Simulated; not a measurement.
# H5Hf, a composed functional: a self-consistent calculation at fixed positions

Program: an electronic-structure code (development build), plane waves with its own PAW datasets. The cell is a known structure type with other elements put in, at an estimated volume. It was generated, and needn't be a real material.

## Input

Lengths are in Å, energies in eV and positions fractional. Keys for the starting density, mixing and convergence are left out.

```yaml
crystal:
  lattice:
    - [4.183693, 0.0, 0.0]
    - [-2.091847, 3.623186, 0.0]
    - [0.0, 0.0, 3.390205]
  atoms:
    - { symbol: H, position: [0.3333, 0.6667, 0.0] }
    - { symbol: H, position: [0.6666, 0.3333, 0.0] }
    - { symbol: H, position: [0.5, 0.0, 0.5] }
    - { symbol: H, position: [0.5, 0.5, 0.5] }
    - { symbol: H, position: [0.0, 0.5, 0.5] }
    - { symbol: Hf, position: [0.0, 0.0, 0.0] }
kpoints:
  mp_grid: { grid: [5, 5, 5], shift: [0.0, 0.0, 0.0] }
magnetization:
  spin_polarized: false
scf:
  occupations: { method: fermi_dirac }
  lower_state_search: "off"
hamiltonian:
  pseudopotentials: { kind: paw }
  xc: { exchange: { b88: 0.69, slater: 0.31 }, correlation: vwn5 }
basis:
  ecutwfc: 420
```

## Result

- Free energy: -15805.6686 eV per cell, -2634.2781 eV per atom (its zero depends on the PAW datasets)
- Energy extrapolated to zero smearing: -15805.6557 eV per cell
- Valence electrons: 31
- k-points at the start of the run: 27
- Spin: not polarised

Electrons near each atom are the smooth valence density's integral over a sphere (radii in Å: H 0.66, Hf 1.40). The spheres may overlap, only waves up to 11 Å⁻¹ are summed, and the values aren't ionic charges.

| Atom | Electrons |
|---|---|
| H 1 | 0.57 |
| H 2 | 0.57 |
| H 3 | 0.52 |
| H 4 | 0.52 |
| H 5 | 0.52 |
| Hf 6 | 23.51 |

Long-wave Fourier components of the smooth valence density, as its integral over the cell times exp(-iG·r), in electrons:

| h k l | d, Å | Re | Im |
|---|---|---|---|
| 0 1 0 | 3.623 | 17.7 | 0.00 |
| 1 0 0 | 3.623 | 17.7 | 0.00 |
| 1 -1 0 | 3.623 | 17.7 | 0.00 |
| 0 0 1 | 3.390 | 17.7 | 0.00 |
| 0 1 1 | 2.475 | 14.9 | 0.00 |
| 0 1 -1 | 2.475 | 14.9 | 0.00 |
| 1 0 1 | 2.475 | 14.9 | 0.00 |
| 1 0 -1 | 2.475 | 14.9 | 0.00 |
| 1 -1 1 | 2.475 | 14.9 | 0.00 |
| 1 -1 -1 | 2.475 | 14.9 | 0.00 |
| 1 1 0 | 2.092 | 13.3 | 0.00 |
| 1 -2 0 | 2.092 | 13.3 | 0.00 |
| 2 -1 0 | 2.092 | 13.3 | 0.00 |
| 0 2 0 | 1.812 | 11.4 | 0.00 |

This state isn't known to be the ground state.
